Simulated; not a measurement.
# Cs2FeF6Na, a composed functional: a self-consistent calculation at fixed positions

Program: an electronic-structure code (development build), plane waves with its own PAW datasets. The cell is a slab in vacuum. It was generated, and needn't be a real material.

## Input

Lengths are in Å, energies in eV and positions fractional. Keys for the starting density, mixing and convergence are left out.

```yaml
crystal:
  lattice:
    - [10.957791, 0.0, 0.0]
    - [-1.826926, 6.005208, 0.0]
    - [0.0, 0.0, 19.13362979]
  atoms:
    - { symbol: Cs, position: [0.855653, 0.466959, 0.54317418] }
    - { symbol: Cs, position: [0.594976, 0.856465, 0.48656571] }
    - { symbol: Fe, position: [0.957488, 0.034863, 0.44424399] }
    - { symbol: F, position: [0.059056, 0.301124, 0.48007373] }
    - { symbol: F, position: [0.357624, 0.458918, 0.54988799] }
    - { symbol: F, position: [0.356356, 0.986944, 0.55575601] }
    - { symbol: F, position: [0.061583, 0.865382, 0.4754403] }
    - { symbol: F, position: [0.862114, 0.982284, 0.53508076] }
    - { symbol: F, position: [0.574049, 0.346164, 0.49717691] }
    - { symbol: Na, position: [0.213283, 0.646003, 0.51530616] }
kpoints:
  mp_grid: { grid: [2, 3, 1], shift: [0.0, 0.0, 0.0] }
magnetization:
  spin_polarized: false
scf:
  occupations: { method: fermi_dirac, width: 0.069 }
  lower_state_search: "off"
hamiltonian:
  pseudopotentials: { kind: paw }
  xc: { exchange: { b88: 0.72, slater: 0.28 }, correlation: lyp }
efield:
  axis: 3
  dipole_correction: true
  amplitude: -0.263
basis:
  ecutwfc: 420
```

## Result

- Free energy: -21999.8885 eV per cell, -2199.9889 eV per atom (its zero depends on the PAW datasets)
- Energy extrapolated to zero smearing: -21999.7872 eV per cell
- Valence electrons: 85
- k-points at the start of the run: 4
- Spin: not polarised

Electrons near each atom are the smooth valence density's integral over a sphere (radii in Å: Cs 1.40, Fe 1.40, F 0.96, Na 1.40). The spheres may overlap, only waves up to 11 Å⁻¹ are summed, and the values aren't ionic charges.

| Atom | Electrons |
|---|---|
| Cs 1 | 6.66 |
| Cs 2 | 6.65 |
| Fe 3 | 15.68 |
| F 4 | 6.65 |
| F 5 | 6.49 |
| F 6 | 6.49 |
| F 7 | 6.63 |
| F 8 | 6.62 |
| F 9 | 6.54 |
| Na 10 | 8.20 |

Long-wave Fourier components of the smooth valence density, as the integral over the cell of the density times exp(-iG·r), in electrons:

| h k l | d, Å | Re | Im |
|---|---|---|---|
| 0 0 1 | 19.134 | -81.6 | 1.30 |
| 1 0 0 | 10.483 | 17.1 | -1.52 |
| 0 0 2 | 9.567 | 72.1 | -2.33 |
| 1 0 1 | 9.194 | -13.5 | -5.02 |
| 1 0 -1 | 9.194 | -19.0 | 8.18 |
| 1 0 2 | 7.067 | 8.76 | 10.5 |
| 1 0 -2 | 7.067 | 18.8 | -14.0 |
| 0 0 3 | 6.378 | -58.2 | 2.90 |
| 1 -1 0 | 6.021 | 9.32 | 9.35 |
| 0 1 0 | 6.005 | 12.1 | -0.61 |
| 1 -1 1 | 5.744 | -5.92 | -14.3 |
| 1 -1 -1 | 5.744 | -11.4 | -3.60 |
| 0 1 1 | 5.730 | -12.0 | -5.21 |
| 0 1 -1 | 5.730 | -10.4 | 6.11 |

This state isn't known to be the ground state. Spin polarisation was switched off, and a magnetic state may lie much lower.
